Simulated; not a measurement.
# BaB2O5Ni, BLYP: a self-consistent calculation at fixed positions

Program: an electronic-structure code (development build), plane waves with its own PAW datasets. The cell is a known structure type with other elements put in, at an estimated volume. It was generated, and needn't be a real material.

## Input

Lengths are in Å, energies in eV and positions fractional. Keys for the starting density, mixing and convergence are left out.

```yaml
crystal:
  lattice:
    - [3.19940561, 4.52159621, 0.0]
    - [3.19940561, -4.52159621, 0.0]
    - [0.41908552, 0.0, -3.89574588]
  atoms:
    - { symbol: Ba, position: [0.0, 0.0, 0.0] }
    - { symbol: B, position: [0.4879, 0.8705, 0.6] }
    - { symbol: B, position: [0.1295, 0.5121, 0.4] }
    - { symbol: O, position: [0.238, 0.762, 0.5] }
    - { symbol: O, position: [0.5411, 0.0853, 0.757] }
    - { symbol: O, position: [0.9147, 0.4589, 0.243] }
    - { symbol: O, position: [0.6666, 0.7608, 0.535] }
    - { symbol: O, position: [0.2392, 0.3334, 0.465] }
    - { symbol: Ni, position: [0.5898, 0.4102, 0.5] }
kpoints:
  mp_grid: { grid: [4, 4, 5], shift: [0.5, 0.5, 0.5] }
magnetization:
  spin_polarized: false
scf:
  occupations: { method: fermi_dirac }
  lower_state_search: "off"
hamiltonian:
  pseudopotentials: { kind: paw }
  xc: blyp
basis:
  ecutwfc: 420
```

## Result

- Free energy: -14984.2038 eV per cell, -1664.9115 eV per atom (its zero depends on the PAW datasets)
- Energy extrapolated to zero smearing: -14984.1728 eV per cell
- Valence electrons: 64
- k-points at the start of the run: 26
- Spin: not polarised

Electrons near each atom are the smooth valence density's integral over a sphere (radii in Å: Ba 1.40, B 1.15, O 0.95, Ni 1.38). The spheres may overlap, only waves up to 11 Å⁻¹ are summed, and the values aren't ionic charges.

| Atom | Electrons |
|---|---|
| Ba 1 | 7.39 |
| B 2 | 5.62 |
| B 3 | 5.62 |
| O 4 | 6.03 |
| O 5 | 5.90 |
| O 6 | 5.90 |
| O 7 | 5.93 |
| O 8 | 5.93 |
| Ni 9 | 18.23 |

Long-wave Fourier components of the smooth valence density, as its integral over the cell times exp(-iG·r), in electrons:

| h k l | d, Å | Re | Im |
|---|---|---|---|
| 0 1 0 | 5.203 | -10.2 | -5.01 |
| 1 0 0 | 5.203 | -10.2 | 5.01 |
| 1 -1 0 | 4.522 | 3.09 | -9.40 |
| 0 0 1 | 3.896 | -27.2 | 0.00 |
| 0 1 1 | 3.258 | 16.5 | 11.7 |
| 1 0 1 | 3.258 | 16.5 | -11.7 |
| 1 1 0 | 3.181 | 5.76 | 0.00 |
| 0 1 -1 | 2.995 | 17.8 | -8.92 |
| 1 0 -1 | 2.995 | 17.8 | 8.92 |
| 1 -1 1 | 2.951 | -4.27 | 6.45 |
| 1 -1 -1 | 2.951 | -4.27 | 6.45 |
| 1 -2 0 | 2.724 | 4.27 | 12.8 |
| 2 -1 0 | 2.724 | 4.27 | 12.8 |
| 1 1 1 | 2.604 | -10.5 | 0.00 |

This state isn't known to be the ground state.
